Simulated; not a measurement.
# ZnHGeCa, HSE06: a self-consistent calculation at fixed positions

Program: an electronic-structure code (development build), plane waves with its own PAW datasets. The cell is a known structure type with other elements put in, at an estimated volume. It was generated, and needn't be a real material.

## Input

Lengths are in Å, energies in eV and positions fractional. Keys for the starting density, mixing and convergence are left out.

```yaml
crystal:
  lattice:
    - [2.024438, 3.506425, 0.0]
    - [-2.024438, 3.506425, 0.0]
    - [0.0, 0.0, 4.681534]
  atoms:
    - { symbol: Zn, position: [0.6667, 0.6666, 0.5652] }
    - { symbol: H, position: [0.6667, 0.6666, 0.9293] }
    - { symbol: Ge, position: [0.3333, 0.3334, 0.4243] }
    - { symbol: Ca, position: [0.0, 0.0, 0.0] }
kpoints:
  mp_grid: { grid: [3, 3, 2], shift: [0, 0, 0] }
magnetization:
  spin_polarized: false
scf:
  occupations: { method: fermi_dirac }
hamiltonian:
  pseudopotentials: { kind: paw }
  xc: hse06
basis:
  ecutwfc: 420
```

## Result

The hybrid ran on the mesh above. Its free energy and density were then corrected to a 5×5×4 mesh, by adding the change that a PBE run showed between the two meshes.

- Free energy: -9449.4665 eV per cell, -2362.3666 eV per atom (its zero depends on the PAW datasets)
- Valence electrons: 37
- k-points at the start of the run: 8
- Spin: not polarised

Electrons near each atom are the smooth valence density's integral over a sphere (radii in Å: Zn 1.40, H 0.66, Ge 1.40, Ca 1.40). The spheres may overlap, only waves up to 11 Å⁻¹ are summed, and the values aren't ionic charges.

| Atom | Electrons |
|---|---|
| Zn 1 | 11.58 |
| H 2 | 0.67 |
| Ge 3 | 13.04 |
| Ca 4 | 8.45 |

Long-wave Fourier components of the smooth valence density, as its integral over the cell times exp(-iG·r), in electrons:

| h k l | d, Å | Re | Im |
|---|---|---|---|
| 0 0 1 | 4.681 | -11.5 | -1.01 |
| 0 1 0 | 3.506 | -3.99 | -0.54 |
| 1 0 0 | 3.506 | -3.97 | -0.54 |
| 1 1 0 | 3.506 | -3.97 | 0.54 |
| 0 1 1 | 2.807 | 6.05 | 1.59 |
| 0 1 -1 | 2.807 | 19.5 | 0.85 |
| 1 1 1 | 2.807 | 19.5 | -0.86 |
| 1 1 -1 | 2.807 | 6.03 | -1.59 |
| 1 0 1 | 2.807 | 6.03 | 1.59 |
| 1 0 -1 | 2.807 | 19.5 | 0.86 |
| 0 0 2 | 2.341 | 14.5 | 1.86 |
| 1 2 0 | 2.024 | 17.9 | 0.00 |
| 1 -1 0 | 2.024 | 17.9 | 0.00 |
| 2 1 0 | 2.024 | 17.9 | 0.00 |

This state isn't known to be the ground state.
